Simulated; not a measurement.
# Y2Na2S4, PBE: a self-consistent calculation at fixed positions

Program: an electronic-structure code (development build), plane waves with its own PAW datasets. The cell is strained, with displaced atoms. It was generated, and needn't be a real material.

## Input

Lengths are in Å, energies in eV and positions fractional. Keys for the starting density, mixing and convergence are left out.

```yaml
crystal:
  lattice:
    - [6.076922, 3.571259, -0.018057]
    - [-1.96679, 3.469327, -0.005227]
    - [-2.006942, 1.123169, 6.523078]
  atoms:
    - { symbol: "Y", position: [0.260579, 0.239478, 0.513197] }
    - { symbol: "Y", position: [0.733221, 0.757514, 0.482073] }
    - { symbol: Na, position: [0.012396, 0.027436, 0.994886] }
    - { symbol: Na, position: [0.499081, 0.486397, 0.003523] }
    - { symbol: S, position: [0.10977, 0.635752, 0.74468] }
    - { symbol: S, position: [0.629927, 0.103429, 0.733128] }
    - { symbol: S, position: [0.356817, 0.871471, 0.263866] }
    - { symbol: S, position: [0.889603, 0.348781, 0.260147] }
kpoints:
  mp_grid: { grid: [3, 5, 3], shift: [0.5, 0.0, 0.5] }
magnetization:
  spin_polarized: false
scf:
  occupations: { method: fermi_dirac }
  lower_state_search: "off"
hamiltonian:
  pseudopotentials: { kind: paw }
  xc: pbe
basis:
  ecutwfc: 420
```

## Result

- Free energy: -14293.0601 eV per cell, -1786.6325 eV per atom (its zero depends on the PAW datasets)
- Energy extrapolated to zero smearing: -14293.0601 eV per cell
- Valence electrons: 64
- k-points at the start of the run: 23
- Spin: not polarised

Electrons near each atom are the smooth valence density's integral over a sphere (radii in Å: Y 1.40, Na 1.40, S 1.32). The spheres may overlap, only waves up to 11 Å⁻¹ are summed, and the values aren't ionic charges.

| Atom | Electrons |
|---|---|
| Y 1 | 8.78 |
| Y 2 | 8.77 |
| Na 3 | 8.33 |
| Na 4 | 8.25 |
| S 5 | 5.36 |
| S 6 | 5.39 |
| S 7 | 5.40 |
| S 8 | 5.36 |

Long-wave Fourier components of the smooth valence density, as its integral over the cell times exp(-iG·r), in electrons:

| h k l | d, Å | Re | Im |
|---|---|---|---|
| 1 0 0 | 6.930 | -0.30 | -1.00 |
| 0 0 1 | 6.523 | -2.94 | -0.17 |
| 1 0 -1 | 5.251 | 1.10 | -0.94 |
| 1 0 1 | 4.369 | 1.96 | -0.50 |
| 0 1 0 | 3.816 | 1.61 | -1.65 |
| 0 1 1 | 3.811 | -0.80 | -1.26 |
| 2 0 0 | 3.465 | 2.41 | -1.54 |
| 1 1 0 | 3.442 | 2.07 | -1.43 |
| 1 -1 -1 | 3.396 | 2.57 | 0.05 |
| 2 0 -1 | 3.321 | 12.8 | -1.37 |
| 1 1 1 | 3.285 | 12.6 | -1.57 |
| 0 0 2 | 3.261 | 12.8 | 0.55 |
| 1 -1 0 | 3.251 | 12.8 | 0.73 |
| 1 0 -2 | 3.183 | -0.08 | -1.40 |

This state isn't known to be the ground state.
